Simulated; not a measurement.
# O5Li5Bi, r2SCAN: a self-consistent calculation at fixed positions

Program: an electronic-structure code (development build), plane waves with its own PAW datasets. The cell is a slab in vacuum. It was generated, and needn't be a real material.

## Input

Lengths are in Å, energies in eV and positions fractional. Keys for the starting density, mixing and convergence are left out.

```yaml
crystal:
  lattice:
    - [4.140857, 0.0, 0.0]
    - [1.942743, 4.943164, 0.0]
    - [0.0, 0.0, 21.97842487]
  atoms:
    - { symbol: O, position: [0.45398, 0.053608, 0.42828772] }
    - { symbol: O, position: [0.050796, 0.863279, 0.51723832] }
    - { symbol: Li, position: [0.591274, 0.785164, 0.52655813] }
    - { symbol: Bi, position: [0.918075, 0.097773, 0.4430196] }
    - { symbol: Li, position: [0.024116, 0.77236, 0.6061043] }
    - { symbol: O, position: [0.651375, 0.634942, 0.61325709] }
    - { symbol: Li, position: [0.834623, 0.245458, 0.56254361] }
    - { symbol: Li, position: [0.238526, 0.506397, 0.47844572] }
    - { symbol: O, position: [0.159627, 0.70973, 0.38674291] }
    - { symbol: O, position: [0.742456, 0.432722, 0.48236638] }
    - { symbol: Li, position: [0.693741, 0.608398, 0.40345772] }
kpoints:
  mp_grid: { grid: [5, 4, 1], shift: [0.0, 0.5, 0.0] }
magnetization:
  spin_polarized: false
scf:
  occupations: { method: fermi_dirac }
  lower_state_search: "off"
hamiltonian:
  pseudopotentials: { kind: paw }
  xc: r2scan
efield:
  axis: 3
  dipole_correction: true
basis:
  ecutwfc: 500
```

## Result

- Free energy: -16279.8443 eV per cell, -1479.9858 eV per atom (its zero depends on the PAW datasets)
- Energy extrapolated to zero smearing: -16279.7884 eV per cell
- Valence electrons: 60
- k-points at the start of the run: 10
- Spin: not polarised

Electrons near each atom are the smooth valence density's integral over a sphere (radii in Å: O 0.95, Li 1.40, Bi 1.40). The spheres may overlap, only waves up to 11 Å⁻¹ are summed, and the values aren't ionic charges.

| Atom | Electrons |
|---|---|
| O 1 | 5.69 |
| O 2 | 5.76 |
| Li 3 | 3.27 |
| Bi 4 | 13.41 |
| Li 5 | 2.96 |
| O 6 | 5.49 |
| Li 7 | 2.91 |
| Li 8 | 3.28 |
| O 9 | 5.50 |
| O 10 | 5.85 |
| Li 11 | 3.11 |

Long-wave Fourier components of the smooth valence density, as its integral over the cell times exp(-iG·r), in electrons:

| h k l | d, Å | Re | Im |
|---|---|---|---|
| 0 0 1 | 21.978 | -53.4 | -6.42 |
| 0 0 2 | 10.989 | 36.4 | 11.6 |
| 0 0 3 | 7.326 | -16.1 | -14.7 |
| 0 0 4 | 5.495 | -0.30 | 15.1 |
| 0 1 0 | 4.943 | 4.49 | 7.41 |
| 0 1 1 | 4.823 | -7.89 | -9.54 |
| 0 1 -1 | 4.823 | -1.84 | -0.44 |
| 0 1 2 | 4.508 | 11.1 | 6.84 |
| 0 1 -2 | 4.508 | -0.21 | -8.41 |
| 0 0 5 | 4.396 | 8.33 | -13.0 |
| 0 1 3 | 4.098 | -12.7 | -1.98 |
| 0 1 -3 | 4.098 | 2.49 | 14.7 |
| 1 0 0 | 3.854 | 8.56 | 9.18 |
| 1 0 1 | 3.796 | -12.0 | -10.9 |

This state isn't known to be the ground state.
